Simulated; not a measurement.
# Yb2Cu2Si2, a composed functional: a self-consistent calculation at fixed positions

Program: an electronic-structure code (development build), plane waves with its own PAW datasets. The cell is strained, with displaced atoms. It was generated, and needn't be a real material.

## Input

Lengths are in Å, energies in eV and positions fractional. Keys for the starting density, mixing and convergence are left out.

```yaml
crystal:
  lattice:
    - [2.037228, 3.541693, 0.051486]
    - [-1.973425, 3.504857, 0.023898]
    - [0.047761, 0.075348, 7.013621]
  atoms:
    - { symbol: Yb, position: [0.987138, 0.040759, 0.98824] }
    - { symbol: Yb, position: [0.970398, 0.010946, 0.49125] }
    - { symbol: Cu, position: [0.304296, 0.324667, 0.2692] }
    - { symbol: Cu, position: [0.658146, 0.670926, 0.76104] }
    - { symbol: Si, position: [0.334731, 0.337776, 0.749904] }
    - { symbol: Si, position: [0.661283, 0.684149, 0.252538] }
kpoints:
  mp_grid: { grid: [5, 5, 3], shift: [0.5, 0.5, 0.0] }
magnetization:
  spin_polarized: false
scf:
  occupations: { method: fermi_dirac }
  lower_state_search: "off"
hamiltonian:
  pseudopotentials: { kind: paw }
  xc: { exchange: rpbe, correlation: pbe }
basis:
  ecutwfc: 420
```

## Result

- Free energy: -42154.7962 eV per cell, -7025.7994 eV per atom (its zero depends on the PAW datasets)
- Energy extrapolated to zero smearing: -42154.6456 eV per cell
- Valence electrons: 94
- k-points at the start of the run: 38
- Spin: not polarised

Electrons near each atom are the smooth valence density's integral over a sphere (radii in Å: Yb 1.40, Cu 1.40, Si 1.40). The spheres may overlap, only waves up to 11 Å⁻¹ are summed, and the values aren't ionic charges.

| Atom | Electrons |
|---|---|
| Yb 1 | 22.19 |
| Yb 2 | 22.18 |
| Cu 3 | 18.97 |
| Cu 4 | 18.96 |
| Si 5 | 3.65 |
| Si 6 | 3.70 |

Long-wave Fourier components of the smooth valence density, as its integral over the cell times exp(-iG·r), in electrons:

| h k l | d, Å | Re | Im |
|---|---|---|---|
| 0 0 1 | 7.012 | -1.00 | 0.51 |
| 1 1 0 | 3.522 | 15.6 | -3.35 |
| 1 0 0 | 3.512 | 20.0 | 3.12 |
| 0 0 2 | 3.506 | 1.77 | 10.6 |
| 0 1 0 | 3.458 | 19.1 | -5.84 |
| 1 1 1 | 3.175 | 22.5 | -3.56 |
| 1 0 1 | 3.169 | -23.9 | -2.05 |
| 1 1 -1 | 3.121 | -21.3 | -10.6 |
| 1 0 -1 | 3.113 | 24.3 | 3.58 |
| 0 1 -1 | 3.103 | 23.4 | -0.33 |
| 0 1 1 | 3.100 | -23.8 | -0.89 |
| 1 1 2 | 2.512 | 43.8 | 1.99 |
| 1 0 2 | 2.510 | 41.5 | 6.61 |
| 0 1 -2 | 2.463 | 38.5 | -5.98 |

This state isn't known to be the ground state.
